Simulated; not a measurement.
# Mg8Yb4, PBE: a self-consistent calculation at fixed positions

Program: an electronic-structure code (development build), plane waves with its own PAW datasets. The cell matches entry 1536919 of the Crystallography Open Database, at 0.988 times its volume per atom.

## Input

Lengths are in Å, energies in eV and positions fractional. Keys for the starting density, mixing and convergence are left out.

```yaml
crystal:
  lattice:
    - [6.20807, 0.0, 0.0]
    - [-3.104035, 5.376347, 0.0]
    - [0.0, 0.0, 10.058412]
  atoms:
    - { symbol: Mg, position: [0.8304, 0.6608, 0.25] }
    - { symbol: Mg, position: [0.1696, 0.8304, 0.75] }
    - { symbol: Mg, position: [0.3392, 0.1696, 0.25] }
    - { symbol: Mg, position: [0.1696, 0.3392, 0.75] }
    - { symbol: Mg, position: [0.8304, 0.1696, 0.25] }
    - { symbol: Mg, position: [0.6608, 0.8304, 0.75] }
    - { symbol: Yb, position: [0.3333, 0.6667, 0.06146] }
    - { symbol: Yb, position: [0.6666, 0.3333, 0.56146] }
    - { symbol: Yb, position: [0.3333, 0.6667, 0.43854] }
    - { symbol: Yb, position: [0.6667, 0.3334, 0.93854] }
    - { symbol: Mg, position: [0.0, 0.0, 0.0] }
    - { symbol: Mg, position: [0.0, 0.0, 0.5] }
kpoints:
  mp_grid: { grid: [4, 4, 2], shift: [0.0, 0.0, 0.5] }
magnetization:
  spin_polarized: false
scf:
  occupations: { method: fermi_dirac }
  lower_state_search: "off"
hamiltonian:
  pseudopotentials: { kind: paw }
  xc: pbe
basis:
  ecutwfc: 420
```

## Result

- Free energy: -70571.9056 eV per cell, -5880.9921 eV per atom (its zero depends on the PAW datasets)
- Energy extrapolated to zero smearing: -70571.6063 eV per cell
- Valence electrons: 176
- k-points at the start of the run: 10
- Spin: not polarised

Electrons near each atom are the smooth valence density's integral over a sphere (radii in Å: Mg 1.40, Yb 1.40). The spheres may overlap, only waves up to 11 Å⁻¹ are summed, and the values aren't ionic charges.

| Atom | Electrons |
|---|---|
| Mg 1 | 8.90 |
| Mg 2 | 8.90 |
| Mg 3 | 8.90 |
| Mg 4 | 8.90 |
| Mg 5 | 8.90 |
| Mg 6 | 8.90 |
| Yb 7 | 21.95 |
| Yb 8 | 21.95 |
| Yb 9 | 21.95 |
| Yb 10 | 21.95 |
| Mg 11 | 8.89 |
| Mg 12 | 8.89 |

Long-wave Fourier components of the smooth valence density, as its integral over the cell times exp(-iG·r), in electrons:

| h k l | d, Å | Re | Im |
|---|---|---|---|
| 0 1 0 | 5.376 | -16.5 | 0.01 |
| 1 0 0 | 5.376 | -16.5 | -0.01 |
| 1 -1 0 | 5.376 | -16.5 | -0.01 |
| 0 0 2 | 5.029 | 24.2 | 0.00 |
| 0 1 1 | 4.742 | 10.9 | 0.00 |
| 0 1 -1 | 4.742 | -11.0 | 0.01 |
| 1 0 1 | 4.742 | -10.9 | 0.00 |
| 1 0 -1 | 4.742 | 11.0 | 0.01 |
| 1 -1 1 | 4.742 | 10.9 | 0.01 |
| 1 -1 -1 | 4.742 | -10.9 | -0.01 |
| 0 1 2 | 3.673 | -17.3 | 0.00 |
| 0 1 -2 | 3.673 | -17.3 | 0.01 |
| 1 0 2 | 3.673 | -17.3 | 0.00 |
| 1 0 -2 | 3.673 | -17.3 | -0.01 |

This state isn't known to be the ground state.
